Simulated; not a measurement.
# CuNd, a composed functional +U: a self-consistent calculation at fixed positions

Program: an electronic-structure code (development build), plane waves with its own PAW datasets. The cell is a known structure type with other elements put in, then strained and with its atoms displaced. It was generated, and needn't be a real material.

## Input

Lengths are in Å, energies in eV and positions fractional. Keys for the starting density, mixing and convergence are left out.

```yaml
crystal:
  lattice:
    - [0.038882, 2.6127, 2.670712]
    - [2.711929, -0.022119, 2.731713]
    - [2.697992, 2.659765, -0.008183]
  atoms:
    - { symbol: Cu, position: [0.513225, 0.503376, 0.474826], spin: 1.0 }
    - { symbol: Nd, position: [0.983499, 0.005891, 0.003292], spin: 3.0 }
kpoints:
  mp_grid: { grid: [6, 6, 6], shift: [0.5, 0.0, 0.0] }
magnetization:
  spin_polarized: true
scf:
  occupations: { method: cold, width: 0.278 }
hamiltonian:
  pseudopotentials: { kind: paw }
  xc: { exchange: { slater: 0.12, rpbe: 0.88 }, correlation: pbe }
  hubbard:
    sites:
      - { species: Cu, l: d, u_eff: 6.18 }
      - { species: Nd, l: f, u_eff: 4.32 }
    projectors: all-electron-ortho-atomic
basis:
  ecutwfc: 420
```

## Result

- Free energy: -13923.8887 eV per cell, -6961.9443 eV per atom (its zero depends on the PAW datasets)
- Energy extrapolated to zero smearing: -13923.8818 eV per cell
- Valence electrons: 33
- k-points at the start of the run: 108
- Spin: collinear
- Total spin moment of the cell: about 3.7 μB

Electrons near each atom are the smooth valence density's integral over a sphere (radii in Å: Cu 1.40, Nd 1.40). The spheres may overlap, only waves up to 11 Å⁻¹ are summed, and the values aren't ionic charges. The spin moments are the program's own, from other spheres that don't overlap.

| Atom | Electrons | Spin moment, μB |
|---|---|---|
| Cu 1 | 18.99 | 0.09 |
| Nd 2 | 11.79 | 3.09 |

Long-wave Fourier components of the smooth valence density, as its integral over the cell times exp(-iG·r), in electrons:

| h k l | d, Å | Re | Im |
|---|---|---|---|
| 0 1 0 | 3.130 | -8.04 | 0.06 |
| 0 0 1 | 3.110 | -7.87 | -2.48 |
| 1 1 1 | 3.096 | -8.05 | -0.49 |
| 1 0 0 | 3.037 | -8.08 | 1.91 |
| 1 1 0 | 2.704 | 19.4 | -1.08 |
| 0 1 1 | 2.685 | 19.2 | 1.58 |
| 1 0 1 | 2.647 | 19.1 | 1.48 |
| 1 2 1 | 1.925 | 13.8 | 0.39 |
| 0 1 -1 | 1.917 | 13.6 | -2.00 |
| 1 1 2 | 1.894 | 13.3 | 2.36 |
| 1 0 -1 | 1.887 | 13.1 | -2.26 |
| 1 -1 0 | 1.876 | 13.3 | -0.30 |
| 2 1 1 | 1.867 | 13.3 | 0.07 |
| 1 2 0 | 1.646 | -7.82 | 1.23 |

This state isn't known to be the ground state. An open f shell has many self-consistent states, and a run often ends in a higher one.
